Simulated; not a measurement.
# O6HfNa2H6, PBE: a self-consistent calculation at fixed positions

Program: an electronic-structure code (development build), plane waves with its own PAW datasets. The cell matches entry 1522053 of the Crystallography Open Database, at 1.046 times its volume per atom.

## Input

Lengths are in Å, energies in eV and positions fractional. Keys for the starting density, mixing and convergence are left out.

```yaml
crystal:
  lattice:
    - [3.046006, 1.758613, 4.806811]
    - [-3.046006, 1.758613, 4.806811]
    - [0.0, -3.517225, 4.806811]
  atoms:
    - { symbol: O, position: [0.587, 0.866, 0.29] }
    - { symbol: O, position: [0.29, 0.587, 0.866] }
    - { symbol: O, position: [0.866, 0.29, 0.587] }
    - { symbol: O, position: [0.413, 0.134, 0.71] }
    - { symbol: O, position: [0.71, 0.413, 0.134] }
    - { symbol: O, position: [0.134, 0.71, 0.413] }
    - { symbol: Hf, position: [0.5, 0.5, 0.5] }
    - { symbol: Na, position: [0.8323, 0.8324, 0.8323] }
    - { symbol: Na, position: [0.1677, 0.1676, 0.1677] }
    - { symbol: H, position: [0.64, 0.94, 0.37] }
    - { symbol: H, position: [0.37, 0.64, 0.94] }
    - { symbol: H, position: [0.94, 0.37, 0.64] }
    - { symbol: H, position: [0.36, 0.06, 0.63] }
    - { symbol: H, position: [0.63, 0.36, 0.06] }
    - { symbol: H, position: [0.06, 0.63, 0.36] }
kpoints:
  mp_grid: { grid: [4, 4, 4], shift: [0.0, 0.0, 0.0] }
magnetization:
  spin_polarized: false
scf:
  occupations: { method: fermi_dirac }
  lower_state_search: "off"
hamiltonian:
  pseudopotentials: { kind: paw }
  xc: pbe
basis:
  ecutwfc: 420
```

## Result

- Free energy: -22203.6543 eV per cell, -1480.2436 eV per atom (its zero depends on the PAW datasets)
- Energy extrapolated to zero smearing: -22203.6543 eV per cell
- Valence electrons: 86
- k-points at the start of the run: 36
- Spin: not polarised

Electrons near each atom are the smooth valence density's integral over a sphere (radii in Å: O 0.95, Hf 1.40, Na 1.40, H 0.66). The spheres may overlap, only waves up to 11 Å⁻¹ are summed, and the values aren't ionic charges.

| Atom | Electrons |
|---|---|
| O 1 | 5.84 |
| O 2 | 5.84 |
| O 3 | 5.84 |
| O 4 | 5.84 |
| O 5 | 5.84 |
| O 6 | 5.84 |
| Hf 7 | 24.22 |
| Na 8 | 8.31 |
| Na 9 | 8.31 |
| H 10 | 0.97 |
| H 11 | 0.97 |
| H 12 | 0.97 |
| H 13 | 0.97 |
| H 14 | 0.97 |
| H 15 | 0.97 |

Long-wave Fourier components of the smooth valence density, as its integral over the cell times exp(-iG·r), in electrons:

| h k l | d, Å | Re | Im |
|---|---|---|---|
| 0 0 1 | 4.955 | -19.4 | 0.00 |
| 0 1 0 | 4.955 | -19.3 | 0.00 |
| 1 0 0 | 4.955 | -19.4 | 0.00 |
| 1 1 1 | 4.807 | -34.4 | 0.00 |
| 1 1 0 | 4.258 | 16.0 | 0.00 |
| 0 1 1 | 4.258 | 16.0 | 0.00 |
| 1 0 1 | 4.258 | 16.0 | 0.00 |
| 0 1 -1 | 3.046 | 17.1 | 0.00 |
| 1 0 -1 | 3.046 | 17.1 | 0.00 |
| 1 -1 0 | 3.046 | 17.1 | 0.00 |
| 1 2 1 | 2.977 | 7.79 | 0.00 |
| 2 1 1 | 2.977 | 7.79 | 0.00 |
| 1 1 2 | 2.977 | 7.79 | 0.00 |
| 1 1 -1 | 2.595 | -3.91 | 0.00 |

This state isn't known to be the ground state.
